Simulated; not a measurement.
# K3As4Zn2, PBE: a self-consistent calculation at fixed positions

Program: an electronic-structure code (development build), plane waves with its own PAW datasets. The cell is a crystal's, with a point defect. It was generated, and needn't be a real material.

## Input

Lengths are in Å, energies in eV and positions fractional. Keys for the starting density, mixing and convergence are left out.

```yaml
crystal:
  lattice:
    - [0.058098, 0.187371, 6.629837]
    - [6.685458, -3.296437, 3.275913]
    - [6.569312, 3.183356, -3.1569]
  atoms:
    - { symbol: K, position: [0.315345, 0.044559, 0.673817] }
    - { symbol: K, position: [0.739797, 0.963415, 0.380875] }
    - { symbol: K, position: [0.763988, 0.352703, 0.919626] }
    - { symbol: As, position: [0.249017, 0.837621, 0.376594] }
    - { symbol: As, position: [0.75117, 0.190804, 0.625696] }
    - { symbol: As, position: [0.2312, 0.379558, 0.829998] }
    - { symbol: As, position: [0.819049, 0.565191, 0.225846] }
    - { symbol: Zn, position: [0.268771, 0.498872, 0.5299] }
    - { symbol: Zn, position: [0.758828, 0.499172, 0.504106] }
kpoints:
  mp_grid: { grid: [4, 3, 3], shift: [0.5, 0.5, 0.0] }
magnetization:
  spin_polarized: false
scf:
  occupations: { method: fermi_dirac }
  lower_state_search: "off"
hamiltonian:
  pseudopotentials: { kind: paw }
  xc: pbe
basis:
  ecutwfc: 420
```

## Result

- Free energy: -30675.1738 eV per cell, -3408.3526 eV per atom (its zero depends on the PAW datasets)
- Energy extrapolated to zero smearing: -30675.0177 eV per cell
- Valence electrons: 111
- k-points at the start of the run: 18
- Spin: not polarised

Electrons near each atom are the smooth valence density's integral over a sphere (radii in Å: K 1.40, As 1.40, Zn 1.40). The spheres may overlap, only waves up to 11 Å⁻¹ are summed, and the values aren't ionic charges.

| Atom | Electrons |
|---|---|
| K 1 | 7.86 |
| K 2 | 7.86 |
| K 3 | 7.90 |
| As 4 | 13.84 |
| As 5 | 13.88 |
| As 6 | 13.91 |
| As 7 | 13.87 |
| Zn 8 | 11.31 |
| Zn 9 | 11.41 |

Long-wave Fourier components of the smooth valence density, as its integral over the cell times exp(-iG·r), in electrons:

| h k l | d, Å | Re | Im |
|---|---|---|---|
| 0 1 1 | 6.626 | 30.5 | -9.52 |
| 0 1 0 | 5.993 | -21.8 | -11.4 |
| 1 1 0 | 5.967 | 3.02 | -6.10 |
| 0 0 1 | 5.907 | -34.1 | 6.04 |
| 1 0 -1 | 5.879 | -9.54 | 5.84 |
| 1 0 0 | 4.837 | 3.84 | 6.28 |
| 1 1 -1 | 4.564 | -1.30 | -3.68 |
| 1 1 1 | 3.908 | -26.6 | -0.01 |
| 1 -1 -1 | 3.906 | 29.8 | -2.05 |
| 1 2 0 | 3.804 | 25.9 | 1.76 |
| 1 0 -2 | 3.715 | -21.2 | 1.19 |
| 0 2 1 | 3.712 | -18.8 | -0.74 |
| 1 2 1 | 3.706 | 15.4 | -8.03 |
| 0 1 2 | 3.651 | -19.0 | -1.40 |

This state isn't known to be the ground state.
